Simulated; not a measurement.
# U2, r2SCAN: a self-consistent calculation at fixed positions

Program: an electronic-structure code (development build), plane waves with its own PAW datasets. The cell matches entry 4124713 of the Crystallography Open Database, at 1.000 times its volume per atom.

## Input

Lengths are in Å, energies in eV and positions fractional. Keys for the starting density, mixing and convergence are left out.

```yaml
crystal:
  lattice:
    - [1.426, 2.9325, 0.0]
    - [1.426, -2.9325, 0.0]
    - [0.0, 0.0, -4.945]
  atoms:
    - { symbol: U, position: [0.105, 0.895, 0.75] }
    - { symbol: U, position: [0.895, 0.105, 0.25] }
kpoints:
  mp_grid: { grid: [7, 7, 4], shift: [0.5, 0.5, 0.0] }
magnetization:
  spin_polarized: false
scf:
  occupations: { method: cold, width: 0.0234 }
  lower_state_search: "off"
hamiltonian:
  pseudopotentials: { kind: paw }
  xc: r2scan
basis:
  ecutwfc: 500
```

## Result

- Free energy: -28198.0728 eV per cell, -14099.0364 eV per atom (its zero depends on the PAW datasets)
- Energy extrapolated to zero smearing: -28198.0726 eV per cell
- Valence electrons: 28
- k-points at the start of the run: 48
- Spin: not polarised

Electrons near each atom are the smooth valence density's integral over a sphere (radii in Å: U 1.40). The spheres may overlap, only waves up to 11 Å⁻¹ are summed, and the values aren't ionic charges.

| Atom | Electrons |
|---|---|
| U 1 | 11.52 |
| U 2 | 11.52 |

Long-wave Fourier components of the smooth valence density, as the integral over the cell of the density times exp(-iG·r), in electrons:

| h k l | d, Å | Re | Im |
|---|---|---|---|
| 1 -1 0 | 2.933 | 2.62 | 0.00 |
| 0 1 0 | 2.565 | 6.32 | 0.00 |
| 1 0 0 | 2.565 | 6.32 | 0.00 |
| 1 -1 1 | 2.522 | 7.32 | 0.00 |
| 1 -1 -1 | 2.522 | -7.32 | 0.00 |
| 0 0 2 | 2.473 | -7.13 | 0.00 |
| 0 1 1 | 2.277 | -3.49 | 0.00 |
| 0 1 -1 | 2.277 | 3.49 | 0.00 |
| 1 0 1 | 2.277 | 3.49 | 0.00 |
| 1 0 -1 | 2.277 | -3.49 | 0.00 |
| 1 -1 2 | 1.890 | -0.69 | 0.00 |
| 1 -1 -2 | 1.890 | -0.69 | 0.00 |
| 0 1 2 | 1.780 | -1.66 | 0.00 |
| 0 1 -2 | 1.780 | -1.66 | 0.00 |

This state isn't known to be the ground state.
